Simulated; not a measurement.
# H3LiY, PBE: a self-consistent calculation at fixed positions

Program: an electronic-structure code (development build), plane waves with its own PAW datasets. The cell is a known structure type with other elements put in, then strained and with its atoms displaced. It was generated, and needn't be a real material.

## Input

Lengths are in Å, energies in eV and positions fractional. Keys for the starting density, mixing and convergence are left out.

```yaml
crystal:
  lattice:
    - [3.567006, 0.024453, 0.021757]
    - [0.024453, 3.765419, -0.053265]
    - [0.021757, -0.053265, 3.674944]
  atoms:
    - { symbol: H, position: [0.500924, 0.006768, 0.030304] }
    - { symbol: H, position: [0.991818, 0.513615, 0.018901] }
    - { symbol: H, position: [0.989074, 0.027223, 0.482663] }
    - { symbol: Li, position: [0.993433, 0.002957, 0.024396] }
    - { symbol: "Y", position: [0.511605, 0.484758, 0.469097] }
kpoints:
  mp_grid: { grid: [5, 5, 5], shift: [0.0, 0.0, 0.0] }
magnetization:
  spin_polarized: false
scf:
  occupations: { method: fermi_dirac, width: 0.0397 }
  lower_state_search: "off"
hamiltonian:
  pseudopotentials: { kind: paw }
  xc: pbe
basis:
  ecutwfc: 420
```

## Result

- Free energy: -4102.7271 eV per cell, -820.5454 eV per atom (its zero depends on the PAW datasets)
- Energy extrapolated to zero smearing: -4102.7235 eV per cell
- Valence electrons: 17
- k-points at the start of the run: 63
- Spin: not polarised

Electrons near each atom are the smooth valence density's integral over a sphere (radii in Å: H 0.66, Li 1.40, Y 1.40). The spheres may overlap, only waves up to 11 Å⁻¹ are summed, and the values aren't ionic charges.

| Atom | Electrons |
|---|---|
| H 1 | 0.65 |
| H 2 | 0.64 |
| H 3 | 0.65 |
| Li 4 | 3.32 |
| Y 5 | 8.85 |

Long-wave Fourier components of the smooth valence density, as its integral over the cell times exp(-iG·r), in electrons:

| h k l | d, Å | Re | Im |
|---|---|---|---|
| 0 1 0 | 3.764 | -3.59 | -0.80 |
| 0 0 1 | 3.674 | -3.42 | -1.95 |
| 1 0 0 | 3.567 | -3.37 | 0.66 |
| 0 1 -1 | 2.668 | 5.60 | 0.07 |
| 1 1 0 | 2.607 | 5.46 | 0.13 |
| 0 1 1 | 2.592 | 5.24 | 0.98 |
| 1 0 1 | 2.575 | 5.33 | 0.29 |
| 1 -1 0 | 2.571 | 5.31 | -0.58 |
| 1 0 -1 | 2.543 | 5.10 | -0.77 |
| 1 1 -1 | 2.137 | -3.14 | 0.80 |
| 1 -1 1 | 2.135 | -3.14 | -0.34 |
| 1 1 1 | 2.115 | -3.03 | -0.66 |
| 1 -1 -1 | 2.079 | -2.80 | 1.06 |
| 0 2 0 | 1.882 | 5.21 | 0.17 |

This state isn't known to be the ground state.
